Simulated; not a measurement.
# Ir2CSi2Ce, PBE: a self-consistent calculation at fixed positions

Program: an electronic-structure code (development build), plane waves with its own PAW datasets. The cell is a slab in vacuum. It was generated, and needn't be a real material.

## Input

Lengths are in Å, energies in eV and positions fractional. Keys for the starting density, mixing and convergence are left out.

```yaml
crystal:
  lattice:
    - [4.124525, 0.0, 0.0]
    - [2.070863, -5.919184, 0.0]
    - [0.0, 0.0, 12.716827]
  atoms:
    - { symbol: Ir, position: [0.820418, 0.306498, 0.183036] }
    - { symbol: Ir, position: [0.274856, 0.470833, 0.041466] }
    - { symbol: C, position: [0.138762, 0.765125, 0.267912] }
    - { symbol: Si, position: [0.84482, 0.29208, 0.015863] }
    - { symbol: Si, position: [0.183862, 0.500384, 0.223965] }
    - { symbol: Ce, position: [0.565812, 0.929146, 0.140605] }
kpoints:
  mp_grid: { grid: [5, 3, 1], shift: [0.5, 0.0, 0.0] }
magnetization:
  spin_polarized: false
scf:
  occupations: { method: fermi_dirac }
  lower_state_search: "off"
hamiltonian:
  pseudopotentials: { kind: paw }
  xc: pbe
basis:
  ecutwfc: 420
```

## Result

- Free energy: -31964.6975 eV per cell, -5327.4496 eV per atom (its zero depends on the PAW datasets)
- Energy extrapolated to zero smearing: -31964.5612 eV per cell
- Valence electrons: 58
- k-points at the start of the run: 8
- Spin: not polarised

Electrons near each atom are the smooth valence density's integral over a sphere (radii in Å: Ir 1.40, C 1.06, Si 1.40, Ce 1.40). The spheres may overlap, only waves up to 11 Å⁻¹ are summed, and the values aren't ionic charges.

| Atom | Electrons |
|---|---|
| Ir 1 | 16.26 |
| Ir 2 | 16.09 |
| C 3 | 3.57 |
| Si 4 | 4.04 |
| Si 5 | 4.33 |
| Ce 6 | 9.21 |

Long-wave Fourier components of the smooth valence density, as its integral over the cell times exp(-iG·r), in electrons:

| h k l | d, Å | Re | Im |
|---|---|---|---|
| 0 0 1 | 12.717 | 33.5 | -35.8 |
| 0 0 2 | 6.358 | -2.23 | -28.5 |
| 0 1 0 | 5.919 | -14.7 | -11.8 |
| 0 1 1 | 5.366 | -18.8 | -4.16 |
| 0 1 -1 | 5.366 | -5.10 | -13.3 |
| 0 1 2 | 4.332 | -16.7 | 4.55 |
| 0 1 -2 | 4.332 | 0.23 | -4.09 |
| 0 0 3 | 4.239 | -7.54 | -4.52 |
| 1 1 0 | 3.897 | 4.76 | 5.24 |
| 1 0 0 | 3.893 | 1.17 | -0.93 |
| 1 1 1 | 3.726 | -1.88 | 2.09 |
| 1 1 -1 | 3.726 | 1.78 | 11.3 |
| 1 0 1 | 3.723 | 2.66 | -6.54 |
| 1 0 -1 | 3.723 | -7.45 | -1.49 |

This state isn't known to be the ground state.
